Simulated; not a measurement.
# SnH6K2O6, a composed functional: a self-consistent calculation at fixed positions

Program: an electronic-structure code (development build), plane waves with its own PAW datasets. The cell is a known structure type with other elements put in, at an estimated volume, with no exact symmetry. It was generated, and needn't be a real material.

## Input

Lengths are in Å, energies in eV and positions fractional. Keys for the starting density, mixing and convergence are left out.

```yaml
crystal:
  lattice:
    - [3.29449031, 1.94252097, 4.28365191]
    - [-3.2545741, 1.96298675, 4.24403807]
    - [0.03768224, -3.77750279, 4.20724882]
  atoms:
    - { symbol: Sn, position: [0.999447, 0.002023, 0.012017] }
    - { symbol: H, position: [0.23658, 0.354967, 0.800892] }
    - { symbol: H, position: [0.809702, 0.242722, 0.351778] }
    - { symbol: H, position: [0.358707, 0.798663, 0.236435] }
    - { symbol: H, position: [0.763685, 0.647514, 0.194064] }
    - { symbol: H, position: [0.202743, 0.767847, 0.630407] }
    - { symbol: H, position: [0.643268, 0.203142, 0.762565] }
    - { symbol: K, position: [0.280768, 0.30189, 0.284322] }
    - { symbol: K, position: [0.702724, 0.717432, 0.718482] }
    - { symbol: O, position: [0.29596, 0.1753, 0.787068] }
    - { symbol: O, position: [0.795984, 0.290264, 0.172466] }
    - { symbol: O, position: [0.171321, 0.804433, 0.28962] }
    - { symbol: O, position: [0.68882, 0.826022, 0.209452] }
    - { symbol: O, position: [0.208025, 0.701767, 0.816493] }
    - { symbol: O, position: [0.819117, 0.207998, 0.689151] }
kpoints:
  mp_grid: { grid: [4, 4, 4], shift: [0.0, 0.0, 0.5] }
magnetization:
  spin_polarized: false
scf:
  occupations: { method: cold, width: 0.0141 }
  lower_state_search: "off"
hamiltonian:
  pseudopotentials: { kind: paw }
  xc: { exchange: pbe, correlation: vwn5 }
basis:
  ecutwfc: 420
```

## Result

- Free energy: -12754.3976 eV per cell, -850.2932 eV per atom (its zero depends on the PAW datasets)
- Energy extrapolated to zero smearing: -12754.3976 eV per cell
- Valence electrons: 74
- k-points at the start of the run: 32
- Spin: not polarised

Electrons near each atom are the smooth valence density's integral over a sphere (radii in Å: Sn 1.40, H 0.66, K 1.40, O 0.95). The spheres may overlap, only waves up to 11 Å⁻¹ are summed, and the values aren't ionic charges.

| Atom | Electrons |
|---|---|
| Sn 1 | 12.74 |
| H 2 | 1.04 |
| H 3 | 1.02 |
| H 4 | 0.97 |
| H 5 | 1.04 |
| H 6 | 0.98 |
| H 7 | 1.09 |
| K 8 | 7.86 |
| K 9 | 7.86 |
| O 10 | 5.87 |
| O 11 | 5.92 |
| O 12 | 5.90 |
| O 13 | 5.86 |
| O 14 | 5.84 |
| O 15 | 5.86 |

Long-wave Fourier components of the smooth valence density, as its integral over the cell times exp(-iG·r), in electrons:

| h k l | d, Å | Re | Im |
|---|---|---|---|
| 1 0 0 | 5.220 | 11.7 | -0.20 |
| 0 1 0 | 5.202 | 12.4 | -0.16 |
| 0 0 1 | 5.186 | 11.9 | -0.78 |
| 1 1 0 | 4.302 | 8.77 | -0.53 |
| 1 0 1 | 4.249 | 8.23 | -1.46 |
| 1 1 1 | 4.244 | 11.5 | -1.17 |
| 0 1 1 | 4.192 | 8.08 | -0.41 |
| 0 1 -1 | 3.309 | 8.63 | 1.00 |
| 1 0 -1 | 3.290 | 8.39 | 1.16 |
| 1 -1 0 | 3.274 | 8.36 | 1.60 |
| 1 1 -1 | 2.807 | 5.55 | 0.57 |
| 2 1 1 | 2.800 | 4.47 | -1.74 |
| 1 -1 1 | 2.782 | 6.53 | -0.61 |
| 1 2 1 | 2.778 | 3.95 | -1.97 |

This state isn't known to be the ground state.
